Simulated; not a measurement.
# HgPb2Ge2, PBE: a self-consistent calculation at fixed positions

Program: an electronic-structure code (development build), plane waves with its own PAW datasets. The cell is a known structure type with other elements put in, then strained and with its atoms displaced. It was generated, and needn't be a real material.

## Input

Lengths are in Å, energies in eV and positions fractional. Keys for the starting density, mixing and convergence are left out.

```yaml
crystal:
  lattice:
    - [-0.040304, 4.677979, -0.031981]
    - [4.784242, -0.040304, -0.008243]
    - [2.381564, 2.356068, -5.576601]
  atoms:
    - { symbol: Hg, position: [0.965649, 0.001989, 0.019805] }
    - { symbol: Pb, position: [0.761414, 0.223991, 0.529706] }
    - { symbol: Pb, position: [0.159619, 0.721797, 0.533997] }
    - { symbol: Ge, position: [0.375832, 0.313678, 0.239899] }
    - { symbol: Ge, position: [0.668199, 0.609135, 0.744004] }
kpoints:
  mp_grid: { grid: [4, 4, 3], shift: [0.0, 0.0, 0.0] }
magnetization:
  spin_polarized: false
scf:
  occupations: { method: gaussian, width: 0.1885 }
  lower_state_search: "off"
hamiltonian:
  pseudopotentials: { kind: paw }
  xc: pbe
basis:
  ecutwfc: 420
```

## Result

- Free energy: -46211.2751 eV per cell, -9242.2550 eV per atom (its zero depends on the PAW datasets)
- Energy extrapolated to zero smearing: -46211.2451 eV per cell
- Valence electrons: 76
- k-points at the start of the run: 26
- Spin: not polarised

Electrons near each atom are the smooth valence density's integral over a sphere (radii in Å: Hg 1.40, Pb 1.40, Ge 1.40). The spheres may overlap, only waves up to 11 Å⁻¹ are summed, and the values aren't ionic charges.

| Atom | Electrons |
|---|---|
| Hg 1 | 18.49 |
| Pb 2 | 12.21 |
| Pb 3 | 12.47 |
| Ge 4 | 12.80 |
| Ge 5 | 13.42 |

Long-wave Fourier components of the smooth valence density, as its integral over the cell times exp(-iG·r), in electrons:

| h k l | d, Å | Re | Im |
|---|---|---|---|
| 0 0 1 | 5.556 | -4.76 | 2.38 |
| 0 1 1 | 4.400 | -2.22 | -7.53 |
| 0 1 0 | 4.388 | 2.31 | -3.51 |
| 1 0 1 | 4.332 | -8.60 | 2.74 |
| 1 0 0 | 4.290 | 7.64 | 6.81 |
| 1 -1 0 | 3.373 | 16.6 | -5.78 |
| 1 1 1 | 3.316 | 17.5 | 0.66 |
| 0 1 2 | 2.934 | 22.6 | 0.48 |
| 0 1 -1 | 2.924 | 27.3 | 4.42 |
| 1 0 2 | 2.923 | 27.6 | -1.51 |
| 1 -1 1 | 2.893 | 25.8 | -0.39 |
| 1 0 -1 | 2.885 | 21.8 | -0.79 |
| 1 -1 -1 | 2.874 | 24.6 | 7.65 |
| 1 1 2 | 2.863 | 31.1 | 0.88 |

This state isn't known to be the ground state.
